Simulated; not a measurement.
# Sc5Pd4Si6, a composed functional: a self-consistent calculation at fixed positions

Program: an electronic-structure code (development build), plane waves with its own PAW datasets. The cell is strained, with displaced atoms. It was generated, and needn't be a real material.

## Input

Lengths are in Å, energies in eV and positions fractional. Keys for the starting density, mixing and convergence are left out.

```yaml
crystal:
  lattice:
    - [-2.060833, 4.834399, 6.703937]
    - [4.090499, -0.003421, -0.006959]
    - [2.052694, 4.859071, -6.724133]
  atoms:
    - { symbol: Sc, position: [0.000575, 0.962467, 0.972915] }
    - { symbol: Sc, position: [0.266961, 0.258173, 0.729529] }
    - { symbol: Sc, position: [0.735148, 0.728395, 0.276772] }
    - { symbol: Sc, position: [0.694396, 0.479044, 0.690249] }
    - { symbol: Sc, position: [0.348912, 0.509171, 0.329178] }
    - { symbol: Pd, position: [0.430745, 0.23534, 0.090665] }
    - { symbol: Pd, position: [0.893474, 0.115956, 0.560246] }
    - { symbol: Pd, position: [0.549166, 0.826686, 0.899479] }
    - { symbol: Pd, position: [0.098321, 0.864187, 0.43487] }
    - { symbol: Si, position: [0.739788, 0.343877, 0.022938] }
    - { symbol: Si, position: [0.979903, 0.363837, 0.282958] }
    - { symbol: Si, position: [0.283418, 0.640449, 0.973503] }
    - { symbol: Si, position: [0.999526, 0.612649, 0.732295] }
    - { symbol: Si, position: [0.393988, 0.94005, 0.604547] }
    - { symbol: Si, position: [0.585981, 0.064321, 0.411106] }
kpoints:
  mp_grid: { grid: [3, 5, 3], shift: [0.5, 0.0, 0.5] }
magnetization:
  spin_polarized: false
scf:
  occupations: { method: fermi_dirac, width: 0.0217 }
  lower_state_search: "off"
hamiltonian:
  pseudopotentials: { kind: paw }
  xc: { exchange: { rpw86: 0.43, slater: 0.57 }, correlation: pbe }
basis:
  ecutwfc: 420
```

## Result

- Free energy: -41800.9666 eV per cell, -2786.7311 eV per atom (its zero depends on the PAW datasets)
- Energy extrapolated to zero smearing: -41800.9636 eV per cell
- Valence electrons: 151
- k-points at the start of the run: 23
- Spin: not polarised

Electrons near each atom are the smooth valence density's integral over a sphere (radii in Å: Sc 1.40, Pd 1.40, Si 1.40). The spheres may overlap, only waves up to 11 Å⁻¹ are summed, and the values aren't ionic charges.

| Atom | Electrons |
|---|---|
| Sc 1 | 9.37 |
| Sc 2 | 9.66 |
| Sc 3 | 9.58 |
| Sc 4 | 9.62 |
| Sc 5 | 9.51 |
| Pd 6 | 17.54 |
| Pd 7 | 17.50 |
| Pd 8 | 17.48 |
| Pd 9 | 17.47 |
| Si 10 | 3.39 |
| Si 11 | 3.49 |
| Si 12 | 3.76 |
| Si 13 | 3.56 |
| Si 14 | 3.61 |
| Si 15 | 3.50 |

Long-wave Fourier components of the smooth valence density, as its integral over the cell times exp(-iG·r), in electrons:

| h k l | d, Å | Re | Im |
|---|---|---|---|
| 0 0 1 | 7.874 | -4.83 | 3.06 |
| 1 0 0 | 7.843 | -5.39 | 0.10 |
| 1 0 -1 | 6.710 | -26.1 | -3.87 |
| 1 0 1 | 4.847 | -38.4 | -0.90 |
| 1 0 -2 | 4.068 | 7.05 | -2.69 |
| 2 0 -1 | 4.056 | 10.9 | 1.60 |
| 0 0 2 | 3.937 | 13.5 | 5.93 |
| 2 0 0 | 3.921 | 13.5 | 6.70 |
| 1 -1 -1 | 3.917 | 11.6 | 2.89 |
| 0 1 0 | 3.909 | 16.2 | 0.47 |
| 1 -1 0 | 3.771 | 25.0 | -3.08 |
| 0 1 1 | 3.766 | 2.78 | 3.64 |
| 2 0 -2 | 3.355 | 3.63 | -5.70 |
| 1 -1 -2 | 3.291 | 8.21 | 2.17 |

This state isn't known to be the ground state.
